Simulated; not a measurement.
# Hg2S4Ge, HSE06: a self-consistent calculation at fixed positions

Program: an electronic-structure code (development build), plane waves with its own PAW datasets. The cell is a known structure type with other elements put in, then strained and with its atoms displaced. It was generated, and needn't be a real material.

## Input

Lengths are in Å, energies in eV and positions fractional. Keys for the starting density, mixing and convergence are left out.

```yaml
crystal:
  lattice:
    - [-0.062927, 5.542297, -0.030255]
    - [5.522202, -0.062927, 0.104585]
    - [2.625026, 2.769947, -5.344934]
  atoms:
    - { symbol: Hg, position: [0.534402, 0.506126, 0.957836] }
    - { symbol: Hg, position: [0.25554, 0.731945, 0.498724] }
    - { symbol: S, position: [0.872643, 0.303811, 0.767185] }
    - { symbol: S, position: [0.690505, 0.619458, 0.223706] }
    - { symbol: S, position: [0.349541, 0.894581, 0.791903] }
    - { symbol: S, position: [0.103689, 0.11114, 0.21653] }
    - { symbol: Ge, position: [0.704508, 0.280687, 0.525682] }
kpoints:
  mp_grid: { grid: [2, 2, 2], shift: [0, 0, 0] }
magnetization:
  spin_polarized: false
scf:
  occupations: { method: gaussian, width: 0.0708 }
hamiltonian:
  pseudopotentials: { kind: paw }
  xc: hse06
basis:
  ecutwfc: 420
```

## Result

The hybrid ran on the mesh above. Its free energy and density were then corrected to a 4×4×4 mesh, by adding the change that a PBE run showed between the two meshes.

- Free energy: -35539.9517 eV per cell, -5077.1360 eV per atom (its zero depends on the PAW datasets)
- Valence electrons: 78
- k-points at the start of the run: 8
- Spin: not polarised

Electrons near each atom are the smooth valence density's integral over a sphere (radii in Å: Hg 1.40, S 1.32, Ge 1.40). The spheres may overlap, only waves up to 11 Å⁻¹ are summed, and the values aren't ionic charges.

| Atom | Electrons |
|---|---|
| Hg 1 | 18.73 |
| Hg 2 | 18.52 |
| S 3 | 5.44 |
| S 4 | 5.38 |
| S 5 | 5.28 |
| S 6 | 5.15 |
| Ge 7 | 13.06 |

Long-wave Fourier components of the smooth valence density, as its integral over the cell times exp(-iG·r), in electrons:

| h k l | d, Å | Re | Im |
|---|---|---|---|
| 0 0 1 | 5.379 | -9.03 | 6.07 |
| 0 1 0 | 4.988 | -18.3 | 4.19 |
| 1 0 1 | 4.947 | -12.7 | 2.18 |
| 1 0 0 | 4.905 | -17.4 | -0.70 |
| 0 1 1 | 4.835 | -7.36 | -7.09 |
| 1 -1 0 | 3.954 | -9.45 | -6.35 |
| 1 1 1 | 3.867 | -10.5 | -0.69 |
| 1 -1 1 | 3.240 | 34.2 | -8.91 |
| 1 1 0 | 3.169 | 36.4 | -12.2 |
| 1 -1 -1 | 3.135 | 33.8 | 8.40 |
| 1 1 2 | 3.111 | 33.8 | 12.6 |
| 0 1 -1 | 3.061 | -10.8 | -0.28 |
| 1 0 2 | 3.025 | -12.5 | -8.85 |
| 1 0 -1 | 2.996 | -7.29 | 10.1 |

This state isn't known to be the ground state.
